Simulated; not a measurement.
# Co2Cl4, PBE: a self-consistent calculation at fixed positions

Program: an electronic-structure code (development build), plane waves with its own PAW datasets. The cell matches entry 9009126 of the Crystallography Open Database, at 0.975 times its volume per atom.

## Input

Lengths are in Å, energies in eV and positions fractional. Keys for the starting density, mixing and convergence are left out.

```yaml
crystal:
  lattice:
    - [0.0, 2.02915808, 11.52367255]
    - [3.51462096, 0.0, 0.0]
    - [0.0, -2.029168, 5.76183628]
  atoms:
    - { symbol: Co, position: [0.0, 0.0, 0.0], spin: 3, spin_axis: [0.0, -0.16854, 0.9857] }
    - { symbol: Co, position: [0.5, 0.5, 0.0], spin: 3, spin_axis: [0.0, 0.68071, -0.73255] }
    - { symbol: Cl, position: [0.25, 0.0, 0.25] }
    - { symbol: Cl, position: [0.75, 0.5, 0.25] }
    - { symbol: Cl, position: [0.25, 0.5, 0.75] }
    - { symbol: Cl, position: [0.75, 0.0, 0.75] }
kpoints:
  mp_grid: { grid: [3, 5, 6], shift: [0.5, 0.5, 0.5] }
magnetization:
  noncollinear: true
  spin_orbit: false
scf:
  occupations: { method: fermi_dirac }
hamiltonian:
  pseudopotentials: { kind: paw }
  xc: pbe
basis:
  ecutwfc: 420
```

## Result

- Free energy: -14573.5079 eV per cell, -2428.9180 eV per atom (its zero depends on the PAW datasets)
- Energy extrapolated to zero smearing: -14573.4390 eV per cell
- Valence electrons: 62
- k-points at the start of the run: 27
- Spin: spinor wavefunctions
- Total spin moment of the cell: about (0.0, 5.4, 2.7) μB

Electrons near each atom are the smooth valence density's integral over a sphere (radii in Å: Co 1.39, Cl 1.28). The spheres may overlap, only waves up to 11 Å⁻¹ are summed, and the values aren't ionic charges. The spin moments are the program's own, under a smooth weight round each atom that overlaps its neighbours', so an atom can show some of a neighbour's spin and they needn't add up to the total.

| Atom | Electrons | Spin moment (x, y, z), μB |
|---|---|---|
| Co 1 | 16.09 | 0.00, 2.19, 1.08 |
| Co 2 | 16.09 | 0.00, 2.19, 1.08 |
| Cl 3 | 6.22 | 0.00, 0.17, 0.09 |
| Cl 4 | 6.22 | 0.00, 0.17, 0.09 |
| Cl 5 | 6.22 | 0.00, 0.17, 0.09 |
| Cl 6 | 6.22 | 0.00, 0.17, 0.09 |

Long-wave Fourier components of the smooth valence density, as its integral over the cell times exp(-iG·r), in electrons:

| h k l | d, Å | Re | Im |
|---|---|---|---|
| 2 0 1 | 5.762 | 30.6 | 0.00 |
| 1 1 0 | 2.998 | 24.8 | 0.00 |
| 1 -1 0 | 2.998 | 24.8 | 0.00 |
| 0 0 1 | 2.998 | 24.8 | 0.00 |
| 4 0 2 | 2.881 | 11.3 | 0.00 |
| 1 1 1 | 2.871 | 11.2 | 0.00 |
| 1 -1 1 | 2.871 | 11.2 | 0.00 |
| 2 0 0 | 2.871 | 11.2 | 0.00 |
| 3 1 1 | 2.488 | 32.5 | 0.00 |
| 3 -1 1 | 2.488 | 32.5 | 0.00 |
| 2 0 2 | 2.488 | 32.5 | 0.00 |
| 3 1 2 | 2.284 | 21.1 | 0.00 |
| 3 -1 2 | 2.284 | 21.1 | 0.00 |
| 4 0 1 | 2.284 | 21.1 | 0.00 |

This state isn't known to be the ground state.
